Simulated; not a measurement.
# Hf2Au, r2SCAN: a self-consistent calculation at fixed positions

Program: an electronic-structure code (development build), plane waves with its own PAW datasets. The cell is strained, with displaced atoms. It was generated, and needn't be a real material.

## Input

Lengths are in Å, energies in eV and positions fractional. Keys for the starting density, mixing and convergence are left out.

```yaml
crystal:
  lattice:
    - [-0.038199, 3.172783, 0.104495]
    - [3.070289, -0.038199, 0.13127]
    - [1.280277, 1.379614, -5.514911]
  atoms:
    - { symbol: Hf, position: [0.325835, 0.425079, 0.318149] }
    - { symbol: Hf, position: [0.577281, 0.540885, 0.707487] }
    - { symbol: Au, position: [0.959669, 0.946257, 0.006158] }
kpoints:
  mp_grid: { grid: [6, 6, 3], shift: [0.0, 0.5, 0.0] }
magnetization:
  spin_polarized: false
scf:
  occupations: { method: fermi_dirac, width: 0.0306 }
  lower_state_search: "off"
hamiltonian:
  pseudopotentials: { kind: paw }
  xc: r2scan
basis:
  ecutwfc: 500
```

## Result

- Free energy: -44629.1909 eV per cell, -14876.3970 eV per atom (its zero depends on the PAW datasets)
- Energy extrapolated to zero smearing: -44629.1860 eV per cell
- Valence electrons: 71
- k-points at the start of the run: 54
- Spin: not polarised

Electrons near each atom are the smooth valence density's integral over a sphere (radii in Å: Hf 1.40, Au 1.40). The spheres may overlap, only waves up to 11 Å⁻¹ are summed, and the values aren't ionic charges.

| Atom | Electrons |
|---|---|
| Hf 1 | 24.24 |
| Hf 2 | 24.25 |
| Au 3 | 18.30 |

Long-wave Fourier components of the smooth valence density, as the integral over the cell of the density times exp(-iG·r), in electrons:

| h k l | d, Å | Re | Im |
|---|---|---|---|
| 0 0 1 | 5.608 | 0.78 | 0.63 |
| 1 0 0 | 3.103 | -12.2 | -4.47 |
| 0 1 0 | 3.020 | -21.4 | 0.45 |
| 1 0 1 | 2.995 | -3.05 | -0.80 |
| 0 1 1 | 2.891 | 10.3 | 3.33 |
| 0 0 2 | 2.804 | -14.1 | 3.23 |
| 1 0 -1 | 2.501 | 34.7 | 13.1 |
| 0 1 -1 | 2.475 | 28.2 | 7.19 |
| 1 0 2 | 2.339 | 36.9 | 5.61 |
| 0 1 2 | 2.275 | 34.5 | 0.79 |
| 1 -1 0 | 2.233 | 32.7 | 4.17 |
| 1 1 1 | 2.170 | 25.0 | 10.4 |
| 1 1 0 | 2.101 | 15.8 | 8.40 |
| 1 -1 1 | 2.085 | 9.49 | -0.69 |

This state isn't known to be the ground state.
